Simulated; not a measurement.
# MgZn2Ga2, r2SCAN: a self-consistent calculation at fixed positions

Program: an electronic-structure code (development build), plane waves with its own PAW datasets. The cell is a crystal's, with a point defect. It was generated, and needn't be a real material.

## Input

Lengths are in Å, energies in eV and positions fractional. Keys for the starting density, mixing and convergence are left out.

```yaml
crystal:
  lattice:
    - [4.165462, -0.004189, -0.002383]
    - [-2.086358, 3.622089, 0.001472]
    - [-0.003904, 0.000531, 6.832265]
  atoms:
    - { symbol: Mg, position: [0.990339, 0.94768, 0.777902] }
    - { symbol: Zn, position: [0.318462, 0.556435, 0.082519] }
    - { symbol: Zn, position: [0.724644, 0.387023, 0.543168] }
    - { symbol: Ga, position: [0.305572, 0.63347, 0.414375] }
    - { symbol: Ga, position: [0.650344, 0.338812, 0.999215] }
kpoints:
  mp_grid: { grid: [5, 5, 3], shift: [0.0, 0.0, 0.5] }
magnetization:
  spin_polarized: false
scf:
  occupations: { method: fermi_dirac }
  lower_state_search: "off"
hamiltonian:
  pseudopotentials: { kind: paw }
  xc: r2scan
basis:
  ecutwfc: 500
```

## Result

- Free energy: -16156.4393 eV per cell, -3231.2879 eV per atom (its zero depends on the PAW datasets)
- Energy extrapolated to zero smearing: -16156.3973 eV per cell
- Valence electrons: 60
- k-points at the start of the run: 38
- Spin: not polarised

Electrons near each atom are the smooth valence density's integral over a sphere (radii in Å: Mg 1.40, Zn 1.40, Ga 1.40). The spheres may overlap, only waves up to 11 Å⁻¹ are summed, and the values aren't ionic charges.

| Atom | Electrons |
|---|---|
| Mg 1 | 8.85 |
| Zn 2 | 11.65 |
| Zn 3 | 11.34 |
| Ga 4 | 12.04 |
| Ga 5 | 12.26 |

Long-wave Fourier components of the smooth valence density, as its integral over the cell times exp(-iG·r), in electrons:

| h k l | d, Å | Re | Im |
|---|---|---|---|
| 0 0 1 | 6.832 | 2.24 | 0.35 |
| 0 1 0 | 3.620 | -20.5 | -1.36 |
| 1 -1 0 | 3.614 | -5.15 | -1.12 |
| 1 0 0 | 3.607 | -6.90 | -0.09 |
| 0 0 2 | 3.416 | 19.7 | -1.25 |
| 0 1 1 | 3.199 | 5.21 | 6.69 |
| 0 1 -1 | 3.199 | -3.47 | -17.6 |
| 1 -1 -1 | 3.196 | -6.00 | -8.93 |
| 1 -1 1 | 3.193 | 19.0 | 6.07 |
| 1 0 -1 | 3.191 | 7.86 | -10.1 |
| 1 0 1 | 3.189 | -14.6 | 10.2 |
| 0 1 2 | 2.485 | -27.2 | -2.57 |
| 0 1 -2 | 2.484 | -14.8 | -15.2 |
| 1 -1 -2 | 2.484 | -11.2 | -4.48 |

This state isn't known to be the ground state.
